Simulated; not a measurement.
# Ge2Ir2Sn2, r2SCAN: a self-consistent calculation at fixed positions

Program: an electronic-structure code (development build), plane waves with its own PAW datasets. The cell is a known structure type with other elements put in, at an estimated volume. It was generated, and needn't be a real material.

## Input

Lengths are in Å, energies in eV and positions fractional. Keys for the starting density, mixing and convergence are left out.

```yaml
crystal:
  lattice:
    - [2.27196606, 3.93515845, 0.0]
    - [-2.27196606, 3.93515845, 0.0]
    - [0.0, 0.0, 7.30704161]
  atoms:
    - { symbol: Ge, position: [0.0, 0.0, 0.25] }
    - { symbol: Ge, position: [0.0, 0.0, 0.75] }
    - { symbol: Ir, position: [0.3333, 0.3334, 0.0619] }
    - { symbol: Ir, position: [0.6666, 0.6667, 0.5619] }
    - { symbol: Sn, position: [0.3333, 0.3334, 0.4778] }
    - { symbol: Sn, position: [0.6666, 0.6667, 0.9778] }
kpoints:
  mp_grid: { grid: [5, 5, 3], shift: [0.0, 0.0, 0.5] }
magnetization:
  spin_polarized: false
scf:
  occupations: { method: fermi_dirac }
  lower_state_search: "off"
hamiltonian:
  pseudopotentials: { kind: paw }
  xc: r2scan
basis:
  ecutwfc: 500
```

## Result

- Free energy: -44578.3177 eV per cell, -7429.7196 eV per atom (its zero depends on the PAW datasets)
- Energy extrapolated to zero smearing: -44578.2557 eV per cell
- Valence electrons: 90
- k-points at the start of the run: 24
- Spin: not polarised

Electrons near each atom are the smooth valence density's integral over a sphere (radii in Å: Ge 1.40, Ir 1.40, Sn 1.40). The spheres may overlap, only waves up to 11 Å⁻¹ are summed, and the values aren't ionic charges.

| Atom | Electrons |
|---|---|
| Ge 1 | 12.53 |
| Ge 2 | 12.53 |
| Ir 3 | 15.88 |
| Ir 4 | 15.88 |
| Sn 5 | 12.28 |
| Sn 6 | 12.28 |

Long-wave Fourier components of the smooth valence density, as its integral over the cell times exp(-iG·r), in electrons:

| h k l | d, Å | Re | Im |
|---|---|---|---|
| 0 1 0 | 3.935 | -0.38 | 0.01 |
| 1 0 0 | 3.935 | -0.38 | -0.01 |
| 1 1 0 | 3.935 | -0.37 | 0.00 |
| 0 0 2 | 3.654 | 13.7 | -11.4 |
| 0 1 1 | 3.465 | -9.66 | -2.61 |
| 0 1 -1 | 3.465 | 9.65 | -2.61 |
| 1 0 1 | 3.465 | -9.65 | -2.61 |
| 1 0 -1 | 3.465 | 9.66 | -2.61 |
| 1 1 1 | 3.465 | 9.66 | 2.61 |
| 1 1 -1 | 3.465 | -9.66 | 2.61 |
| 0 1 2 | 2.678 | -31.2 | 4.22 |
| 0 1 -2 | 2.678 | -31.2 | -4.22 |
| 1 0 2 | 2.678 | -31.2 | 4.22 |
| 1 0 -2 | 2.678 | -31.2 | -4.22 |

This state isn't known to be the ground state.
